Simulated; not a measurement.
# Cu4As4O14, a composed functional +U: a self-consistent calculation at fixed positions

Program: an electronic-structure code (development build), plane waves with its own PAW datasets. The cell is strained, with displaced atoms. It was generated, and needn't be a real material.

## Input

Lengths are in Å, energies in eV and positions fractional. Keys for the starting density, mixing and convergence are left out.

```yaml
crystal:
  lattice:
    - [3.585163, 4.067734, 0.009274]
    - [3.4994, -3.994186, -0.082842]
    - [3.449788, -0.066817, -9.085331]
  atoms:
    - { symbol: Cu, position: [0.330863, 0.668796, 0.24073], spin: 1.0 }
    - { symbol: Cu, position: [0.338859, 0.707463, 0.738005], spin: -1.0 }
    - { symbol: Cu, position: [0.671932, 0.306784, 0.254977], spin: 1.0 }
    - { symbol: Cu, position: [0.700352, 0.306333, 0.739699], spin: 1.0 }
    - { symbol: As, position: [0.185318, 0.222592, 0.027358] }
    - { symbol: As, position: [0.210665, 0.203185, 0.545104] }
    - { symbol: As, position: [0.754809, 0.805949, 0.458708] }
    - { symbol: As, position: [0.796431, 0.8028, 0.941367] }
    - { symbol: O, position: [0.997332, 0.984524, 0.988518] }
    - { symbol: O, position: [0.991794, 0.964918, 0.512172] }
    - { symbol: O, position: [0.380021, 0.37747, 0.387481] }
    - { symbol: O, position: [0.388551, 0.38864, 0.880755] }
    - { symbol: O, position: [0.609732, 0.613809, 0.128393] }
    - { symbol: O, position: [0.586485, 0.597664, 0.609742] }
    - { symbol: O, position: [0.349063, 0.022846, 0.166994] }
    - { symbol: O, position: [0.382725, 0.045916, 0.64706] }
    - { symbol: O, position: [0.908063, 0.576482, 0.345092] }
    - { symbol: O, position: [0.9621, 0.632081, 0.863304] }
    - { symbol: O, position: [0.637488, 0.931578, 0.34298] }
    - { symbol: O, position: [0.606489, 0.923964, 0.849026] }
    - { symbol: O, position: [0.057556, 0.38219, 0.147901] }
    - { symbol: O, position: [0.045522, 0.395681, 0.646799] }
kpoints:
  mp_grid: { grid: [4, 4, 2], shift: [0.5, 0.0, 0.5] }
magnetization:
  spin_polarized: true
scf:
  occupations: { method: methfessel_paxton, width: 0.0404 }
hamiltonian:
  pseudopotentials: { kind: paw }
  xc: { exchange: { slater: 0.23, b88: 0.77 }, correlation: vwn5 }
  hubbard:
    projectors: all-electron-ortho-atomic
    sites: [{ species: Cu, l: d, u: 3.76, j: 0.5 }]
basis:
  ecutwfc: 420
```

## Result

- Free energy: -54038.1306 eV per cell, -2456.2787 eV per atom (its zero depends on the PAW datasets)
- Energy extrapolated to zero smearing: -54038.1305 eV per cell
- Valence electrons: 220
- k-points at the start of the run: 16
- Spin: collinear

Electrons near each atom are the smooth valence density's integral over a sphere (radii in Å: Cu 1.40, As 1.40, O 0.95). The spheres may overlap, only waves up to 11 Å⁻¹ are summed, and the values aren't ionic charges. The spin moments are the program's own, from other spheres that don't overlap.

| Atom | Electrons | Spin moment, μB |
|---|---|---|
| Cu 1 | 19.45 | 0.55 |
| Cu 2 | 19.35 | -0.59 |
| Cu 3 | 18.97 | 0.65 |
| Cu 4 | 18.92 | 0.56 |
| As 5 | 16.66 | 0.00 |
| As 6 | 16.85 | 0.00 |
| As 7 | 17.55 | 0.00 |
| As 8 | 17.68 | 0.00 |
| O 9 | 6.10 | 0.00 |
| O 10 | 5.91 | 0.00 |
| O 11 | 6.01 | 0.06 |
| O 12 | 5.99 | -0.01 |
| O 13 | 5.83 | 0.12 |
| O 14 | 5.98 | -0.02 |
| O 15 | 5.63 | 0.09 |
| O 16 | 5.90 | -0.05 |
| O 17 | 5.55 | 0.06 |
| O 18 | 5.94 | -0.03 |
| O 19 | 6.11 | 0.04 |
| O 20 | 5.88 | 0.06 |
| O 21 | 5.74 | 0.08 |
| O 22 | 5.73 | 0.09 |

Long-wave Fourier components of the smooth valence density, as its integral over the cell times exp(-iG·r), in electrons:

| h k l | d, Å | Re | Im |
|---|---|---|---|
| 0 0 1 | 9.047 | -2.72 | 2.38 |
| 1 0 0 | 5.175 | -19.4 | 2.39 |
| 1 0 1 | 5.133 | 7.65 | 0.21 |
| 0 1 1 | 5.077 | -2.45 | 7.46 |
| 0 1 0 | 5.036 | -13.0 | 1.89 |
| 0 0 2 | 4.524 | -26.4 | -1.83 |
| 1 0 -1 | 4.044 | 6.53 | -5.83 |
| 1 -1 0 | 4.029 | 13.8 | 9.05 |
| 0 1 2 | 3.998 | 14.7 | 2.67 |
| 1 0 2 | 3.984 | 13.6 | -1.62 |
| 0 1 -1 | 3.937 | 1.47 | -3.71 |
| 1 -1 -1 | 3.713 | 0.46 | 3.78 |
| 1 -1 1 | 3.650 | 2.18 | -0.88 |
| 1 1 1 | 3.542 | 2.73 | 1.81 |

A later search on this cell and these settings reached a state 3.3 meV per atom lower, so the state above isn't the ground state.
